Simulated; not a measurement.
# CrP, r2SCAN: a self-consistent calculation at fixed positions

Program: an electronic-structure code (development build), plane waves with its own PAW datasets. The cell is a known structure type with other elements put in, at an estimated volume. It was generated, and needn't be a real material.

## Input

Lengths are in Å, energies in eV and positions fractional. Keys for the starting density, mixing and convergence are left out.

```yaml
crystal:
  lattice:
    - [0.0, 2.46373958, 2.46373958]
    - [2.46373958, 0.0, 2.46373958]
    - [2.46373958, 2.46373958, 0.0]
  atoms:
    - { symbol: Cr, position: [0.0, 0.0, 0.0], spin: 3.0 }
    - { symbol: P, position: [0.5, 0.5, 0.5] }
kpoints:
  mp_grid: { grid: [6, 6, 6], shift: [0.0, 0.0, 0.0] }
magnetization:
  spin_polarized: true
scf:
  occupations: { method: fermi_dirac }
hamiltonian:
  pseudopotentials: { kind: paw }
  xc: r2scan
basis:
  ecutwfc: 500
```

## Result

- Free energy: -4142.7013 eV per cell, -2071.3506 eV per atom (its zero depends on the PAW datasets)
- Energy extrapolated to zero smearing: -4142.6903 eV per cell
- Valence electrons: 19
- k-points at the start of the run: 16
- Spin: collinear
- Total spin moment of the cell: about 2.9 μB

Electrons near each atom are the smooth valence density's integral over a sphere (radii in Å: Cr 1.40, P 1.39). The spheres may overlap, only waves up to 11 Å⁻¹ are summed, and the values aren't ionic charges. The spin moments are the program's own, from other spheres that don't overlap.

| Atom | Electrons | Spin moment, μB |
|---|---|---|
| Cr 1 | 13.39 | 2.86 |
| P 2 | 4.83 | -0.16 |

Long-wave Fourier components of the smooth valence density, as the integral over the cell of the density times exp(-iG·r), in electrons:

| h k l | d, Å | Re | Im |
|---|---|---|---|
| 0 0 1 | 2.845 | 7.44 | 0.00 |
| 0 1 0 | 2.845 | 7.44 | 0.00 |
| 1 0 0 | 2.845 | 7.44 | 0.00 |
| 1 1 1 | 2.845 | 7.44 | 0.00 |
| 0 1 1 | 2.464 | 9.11 | 0.00 |
| 1 0 1 | 2.464 | 9.11 | 0.00 |
| 1 1 0 | 2.464 | 9.11 | 0.00 |
| 1 2 1 | 1.742 | 5.63 | 0.00 |
| 2 1 1 | 1.742 | 5.63 | 0.00 |
| 0 1 -1 | 1.742 | 5.63 | 0.00 |
| 1 0 -1 | 1.742 | 5.63 | 0.00 |
| 1 1 2 | 1.742 | 5.63 | 0.00 |
| 1 -1 0 | 1.742 | 5.63 | 0.00 |
| 0 1 2 | 1.486 | 4.68 | 0.00 |

This state isn't known to be the ground state.
